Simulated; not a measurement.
# V4O6, a composed functional: a self-consistent calculation at fixed positions

Program: an electronic-structure code (development build), plane waves with its own PAW datasets. The cell is a known structure type with other elements put in, at an estimated volume. It was generated, and needn't be a real material.

## Input

Lengths are in Å, energies in eV and positions fractional. Keys for the starting density, mixing and convergence are left out.

```yaml
crystal:
  lattice:
    - [2.331668, -4.038565, 0.0]
    - [-2.331668, 1.346185, 4.190843]
    - [-2.331668, -4.038565, 0.0]
  atoms:
    - { symbol: V, position: [0.7108, 0.0662, 0.6446], spin: 2.0 }
    - { symbol: V, position: [0.2892, 0.4338, 0.8554], spin: 2.0 }
    - { symbol: V, position: [0.2892, 0.9338, 0.3554], spin: 2.0 }
    - { symbol: V, position: [0.7108, 0.5662, 0.1446], spin: 2.0 }
    - { symbol: O, position: [0.8049, 0.75, 0.4451] }
    - { symbol: O, position: [0.1951, 0.75, 0.75] }
    - { symbol: O, position: [0.5, 0.75, 0.0549] }
    - { symbol: O, position: [0.1951, 0.25, 0.5549] }
    - { symbol: O, position: [0.8049, 0.25, 0.25] }
    - { symbol: O, position: [0.5, 0.25, 0.9451] }
kpoints:
  mp_grid: { grid: [5, 4, 5], shift: [0.5, 0.5, 0.0] }
magnetization:
  spin_polarized: true
scf:
  occupations: { method: fermi_dirac }
hamiltonian:
  pseudopotentials: { kind: paw }
  xc: { exchange: r2scan, correlation: pbe }
basis:
  ecutwfc: 500
```

## Result

- Free energy: -15085.7512 eV per cell, -1508.5751 eV per atom (its zero depends on the PAW datasets)
- Energy extrapolated to zero smearing: -15085.6320 eV per cell
- Valence electrons: 88
- k-points at the start of the run: 50 (the crystal's symmetry wasn't imposed)
- Spin: collinear
- Total spin moment of the cell: about 0.0 μB

Electrons near each atom are the smooth valence density's integral over a sphere (radii in Å: V 1.40, O 0.95). The spheres may overlap, only waves up to 11 Å⁻¹ are summed, and the values aren't ionic charges. The spin moments are the program's own, from other spheres that don't overlap.

| Atom | Electrons | Spin moment, μB |
|---|---|---|
| V 1 | 14.44 | 1.17 |
| V 2 | 14.44 | 1.17 |
| V 3 | 14.44 | -1.17 |
| V 4 | 14.44 | -1.17 |
| O 5 | 6.06 | 0.00 |
| O 6 | 6.06 | 0.00 |
| O 7 | 6.06 | 0.00 |
| O 8 | 6.06 | 0.00 |
| O 9 | 6.06 | 0.00 |
| O 10 | 6.06 | 0.00 |

Long-wave Fourier components of the smooth valence density, as its integral over the cell times exp(-iG·r), in electrons:

| h k l | d, Å | Re | Im |
|---|---|---|---|
| 0 1 1 | 3.398 | -11.9 | 0.00 |
| 1 0 0 | 3.398 | -11.9 | 0.00 |
| 1 -1 1 | 3.398 | -11.9 | 0.00 |
| 1 1 1 | 2.480 | -22.8 | 0.00 |
| 0 1 -1 | 2.480 | -22.8 | 0.00 |
| 1 -2 0 | 2.480 | -22.8 | 0.00 |
| 1 -1 -1 | 2.332 | 16.4 | 0.00 |
| 1 0 2 | 2.332 | 16.4 | 0.00 |
| 2 -1 1 | 2.332 | 16.4 | 0.00 |
| 0 2 0 | 2.095 | -3.35 | 0.00 |
| 1 0 -1 | 2.038 | -16.0 | 0.00 |
| 1 -2 -1 | 2.038 | 16.0 | 0.00 |
| 1 1 2 | 2.038 | -16.0 | 0.00 |
| 2 0 1 | 2.038 | 16.0 | 0.00 |

This state isn't known to be the ground state.
